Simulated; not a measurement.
# ReS4, a composed functional: a self-consistent calculation at fixed positions

Program: an electronic-structure code (development build), plane waves with its own PAW datasets. The system is an isolated atom, molecule or cluster in a periodic box.

## Input

Lengths are in Å, energies in eV and positions fractional. Keys for the starting density, mixing and convergence are left out.

```yaml
crystal:
  lattice:
    - [12.14898, 0.0, 0.0]
    - [0.0, 12.477412, 0.0]
    - [0.0, 0.0, 9.545943]
  atoms:
    - { symbol: Re, position: [0.502291309, 0.504037304, 0.501625163] }
    - { symbol: S, position: [0.513525679, 0.316974284, 0.490329338] }
    - { symbol: S, position: [0.325543268, 0.499120604, 0.414314116] }
    - { symbol: S, position: [0.491780122, 0.683025716, 0.509720977] }
    - { symbol: S, position: [0.674456732, 0.502214659, 0.585685884] }
kpoints:
  mp_grid: { grid: [1, 1, 1], shift: [0, 0, 0] }
magnetization:
  spin_polarized: false
scf:
  occupations: { method: gaussian, width: 0.0238 }
hamiltonian:
  pseudopotentials: { kind: paw }
  xc:
    exchange: pbe
    correlation: pbe
    exx: [{ coeff: 0.38, omega: 0.512 }, { coeff: 0.138 }]
basis:
  ecutwfc: 420
```

## Result

- Free energy: -14473.1673 eV per cell, -2894.6335 eV per atom (its zero depends on the PAW datasets)
- Valence electrons: 39
- k-points at the start of the run: 1
- Spin: not polarised

Electrons near each atom are the smooth valence density's integral over a sphere (radii in Å: Re 1.40, S 1.32). The spheres may overlap, only waves up to 11 Å⁻¹ are summed, and the values aren't ionic charges.

| Atom | Electrons |
|---|---|
| Re 1 | 13.58 |
| S 2 | 5.04 |
| S 3 | 5.07 |
| S 4 | 5.14 |
| S 5 | 5.13 |

Long-wave Fourier components of the smooth valence density, as its integral over the cell times exp(-iG·r), in electrons:

| h k l | d, Å | Re | Im |
|---|---|---|---|
| 0 1 0 | 12.477 | -30.4 | 0.38 |
| 1 0 0 | 12.149 | -30.9 | 0.38 |
| 0 0 1 | 9.546 | -34.3 | 0.13 |
| 1 1 0 | 8.704 | 23.7 | -0.62 |
| 1 -1 0 | 8.704 | 22.5 | 0.11 |
| 0 1 1 | 7.582 | 26.0 | -0.49 |
| 0 1 -1 | 7.582 | 27.2 | -0.23 |
| 1 0 1 | 7.506 | 23.1 | -0.50 |
| 1 0 -1 | 7.506 | 32.4 | -0.22 |
| 1 1 1 | 6.432 | -16.3 | 0.69 |
| 1 1 -1 | 6.432 | -26.3 | 0.49 |
| 1 -1 1 | 6.432 | -16.3 | 0.06 |
| 1 -1 -1 | 6.432 | -24.1 | -0.26 |
| 0 2 0 | 6.239 | 16.1 | -0.72 |

This state isn't known to be the ground state.
